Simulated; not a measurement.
# Fe2C2F6, LDA +U: a self-consistent calculation at fixed positions

Program: an electronic-structure code (development build), plane waves with its own PAW datasets. The cell is a known structure type with other elements put in, at an estimated volume. It was generated, and needn't be a real material.

## Input

Lengths are in Å, energies in eV and positions fractional. Keys for the starting density, mixing and convergence are left out.

```yaml
crystal:
  lattice:
    - [4.776334, 0.0, 0.0]
    - [-2.388167, 4.136427, 0.0]
    - [-2.388167, 1.378806, 5.156492]
  atoms:
    - { symbol: Fe, position: [0.0, 0.0, 0.0], spin: 4.0 }
    - { symbol: Fe, position: [0.5, 0.5, 0.5], spin: -4.0 }
    - { symbol: C, position: [0.25, 0.75, 0.75] }
    - { symbol: C, position: [0.75, 0.25, 0.25] }
    - { symbol: F, position: [0.52748, 0.75, 0.75] }
    - { symbol: F, position: [0.25, 0.02748, 0.75] }
    - { symbol: F, position: [0.97252, 0.47252, 0.75] }
    - { symbol: F, position: [0.47252, 0.25, 0.25] }
    - { symbol: F, position: [0.75, 0.97252, 0.25] }
    - { symbol: F, position: [0.02748, 0.52748, 0.25] }
kpoints:
  mp_grid: { grid: [5, 5, 4], shift: [0.5, 0.5, 0.5] }
magnetization:
  spin_polarized: true
scf:
  occupations: { method: fermi_dirac }
hamiltonian:
  pseudopotentials: { kind: paw }
  xc: lda
  hubbard:
    projectors: all-electron-ortho-atomic
    sites: [{ species: Fe, l: d, u_eff: 1.79 }]
    double_counting: amf
basis:
  ecutwfc: 420
```

## Result

- Free energy: -14067.3908 eV per cell, -1406.7391 eV per atom (its zero depends on the PAW datasets)
- Energy extrapolated to zero smearing: -14067.3214 eV per cell
- Valence electrons: 82
- k-points at the start of the run: 50
- Spin: collinear
- Total spin moment of the cell: about 1.0 μB

Electrons near each atom are the smooth valence density's integral over a sphere (radii in Å: Fe 1.40, C 1.06, F 0.96). The spheres may overlap, only waves up to 11 Å⁻¹ are summed, and the values aren't ionic charges. The spin moments are the program's own, from other spheres that don't overlap.

| Atom | Electrons | Spin moment, μB |
|---|---|---|
| Fe 1 | 15.45 | 2.57 |
| Fe 2 | 15.45 | -2.51 |
| C 3 | 5.70 | 0.15 |
| C 4 | 5.70 | 0.15 |
| F 5 | 6.88 | 0.03 |
| F 6 | 6.88 | 0.03 |
| F 7 | 6.88 | 0.03 |
| F 8 | 6.88 | 0.03 |
| F 9 | 6.88 | 0.03 |
| F 10 | 6.88 | 0.03 |

Long-wave Fourier components of the smooth valence density, as its integral over the cell times exp(-iG·r), in electrons:

| h k l | d, Å | Re | Im |
|---|---|---|---|
| 1 -1 0 | 3.648 | 12.5 | 0.00 |
| 0 1 1 | 3.648 | 12.5 | 0.00 |
| 1 0 -1 | 3.648 | 12.5 | 0.00 |
| 0 1 -1 | 2.825 | 32.8 | 0.00 |
| 1 0 1 | 2.825 | 32.8 | 0.00 |
| 1 -1 -2 | 2.825 | 32.8 | 0.00 |
| 0 0 2 | 2.578 | -11.0 | 0.00 |
| 1 -2 -1 | 2.388 | 11.4 | 0.00 |
| 1 1 0 | 2.388 | 11.4 | 0.00 |
| 2 -1 -1 | 2.388 | 11.4 | 0.00 |
| 1 1 1 | 2.167 | 19.6 | 0.00 |
| 1 1 -1 | 2.167 | -19.6 | 0.00 |
| 1 -2 0 | 2.167 | 19.6 | 0.00 |
| 1 -2 -2 | 2.167 | -19.6 | 0.00 |

This state isn't known to be the ground state.
